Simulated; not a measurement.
# BrH2, PBE0: a self-consistent calculation at fixed positions

Program: an electronic-structure code (development build), plane waves with its own PAW datasets. The system is an isolated atom, molecule or cluster in a periodic box.

## Input

Lengths are in Å, energies in eV and positions fractional. Keys for the starting density, mixing and convergence are left out.

```yaml
crystal:
  lattice:
    - [8.683195, 0.0, 0.0]
    - [0.0, 11.009297, 0.0]
    - [0.0, 0.0, 7.690198]
  atoms:
    - { symbol: Br, position: [0.488249055, 0.494674713, 0.493708508], spin: 1.0 }
    - { symbol: H, position: [0.542984969, 0.634556449, 0.504454367], spin: 0.0 }
    - { symbol: H, position: [0.457015031, 0.365443551, 0.506291492], spin: 0.0 }
kpoints:
  mp_grid: { grid: [1, 1, 1], shift: [0, 0, 0] }
magnetization:
  spin_polarized: true
scf:
  occupations: { method: fermi_dirac }
hamiltonian:
  pseudopotentials: { kind: paw }
  xc: pbe0
basis:
  ecutwfc: 420
```

## Result

- Free energy: -2814.4080 eV per cell, -938.1360 eV per atom (its zero depends on the PAW datasets)
- Valence electrons: 9
- k-points at the start of the run: 1
- Spin: collinear
- Total spin moment of the cell: about 1.0 μB

Electrons near each atom are the smooth valence density's integral over a sphere (radii in Å: Br 1.40, H 0.66). The spheres may overlap, only waves up to 11 Å⁻¹ are summed, and the values aren't ionic charges. The spin moments are the program's own, from other spheres that don't overlap.

| Atom | Electrons | Spin moment, μB |
|---|---|---|
| Br 1 | 6.35 | 0.02 |
| H 2 | 0.59 | 0.35 |
| H 3 | 0.69 | 0.19 |

Long-wave Fourier components of the smooth valence density, as its integral over the cell times exp(-iG·r), in electrons:

| h k l | d, Å | Re | Im |
|---|---|---|---|
| 0 1 0 | 11.009 | -7.86 | -0.19 |
| 1 0 0 | 8.683 | -8.03 | -0.46 |
| 0 0 1 | 7.690 | -7.88 | -0.19 |
| 1 1 0 | 6.818 | 6.68 | 0.61 |
| 1 -1 0 | 6.818 | 7.35 | 0.26 |
| 0 1 1 | 6.304 | 6.86 | 0.36 |
| 0 1 -1 | 6.304 | 6.87 | -0.03 |
| 1 0 1 | 5.757 | 7.04 | 0.56 |
| 1 0 -1 | 5.757 | 7.06 | 0.23 |
| 0 2 0 | 5.505 | 5.28 | 0.35 |
| 1 1 1 | 5.102 | -5.80 | -0.71 |
| 1 1 -1 | 5.102 | -5.84 | -0.35 |
| 1 -1 1 | 5.102 | -6.44 | -0.39 |
| 1 -1 -1 | 5.102 | -6.45 | -0.07 |

This state isn't known to be the ground state.
